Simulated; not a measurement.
# Zr2Au, r2SCAN: a self-consistent calculation at fixed positions

Program: an electronic-structure code (development build), plane waves with its own PAW datasets. The cell matches entry 1510330 of the Crystallography Open Database, at 1.043 times its volume per atom.

## Input

Lengths are in Å, energies in eV and positions fractional. Keys for the starting density, mixing and convergence are left out.

```yaml
crystal:
  lattice:
    - [0.0, 3.317824, 0.0]
    - [3.317824, 0.0, 0.0]
    - [1.658912, 1.658912, -5.830528]
  atoms:
    - { symbol: Zr, position: [0.34, 0.34, 0.32] }
    - { symbol: Zr, position: [0.66, 0.66, 0.68] }
    - { symbol: Au, position: [0.0, 0.0, 0.0] }
kpoints:
  mp_grid: { grid: [6, 6, 3], shift: [0.0, 0.0, 0.0] }
magnetization:
  spin_polarized: false
scf:
  occupations: { method: fermi_dirac }
  lower_state_search: "off"
hamiltonian:
  pseudopotentials: { kind: paw }
  xc: r2scan
basis:
  ecutwfc: 500
```

## Result

- Free energy: -21554.9674 eV per cell, -7184.9891 eV per atom (its zero depends on the PAW datasets)
- Energy extrapolated to zero smearing: -21554.9439 eV per cell
- Valence electrons: 43
- k-points at the start of the run: 34
- Spin: not polarised

Electrons near each atom are the smooth valence density's integral over a sphere (radii in Å: Zr 1.40, Au 1.40). The spheres may overlap, only waves up to 11 Å⁻¹ are summed, and the values aren't ionic charges.

| Atom | Electrons |
|---|---|
| Zr 1 | 9.95 |
| Zr 2 | 9.95 |
| Au 3 | 17.98 |

Long-wave Fourier components of the smooth valence density, as its integral over the cell times exp(-iG·r), in electrons:

| h k l | d, Å | Re | Im |
|---|---|---|---|
| 0 0 1 | 5.830 | 8.24 | 0.00 |
| 0 1 0 | 3.191 | 5.67 | 0.00 |
| 0 1 1 | 3.191 | 5.67 | 0.00 |
| 1 0 0 | 3.191 | 5.67 | 0.00 |
| 1 0 1 | 3.191 | 5.67 | 0.00 |
| 0 0 2 | 2.915 | 4.34 | 0.00 |
| 0 1 2 | 2.523 | 19.0 | 0.00 |
| 0 1 -1 | 2.523 | 19.0 | 0.00 |
| 1 0 2 | 2.523 | 19.0 | 0.00 |
| 1 0 -1 | 2.523 | 19.0 | 0.00 |
| 1 1 1 | 2.346 | 17.3 | 0.00 |
| 1 -1 0 | 2.346 | 17.3 | 0.00 |
| 1 1 0 | 2.176 | 4.94 | 0.00 |
| 1 1 2 | 2.176 | 4.95 | 0.00 |

This state isn't known to be the ground state.
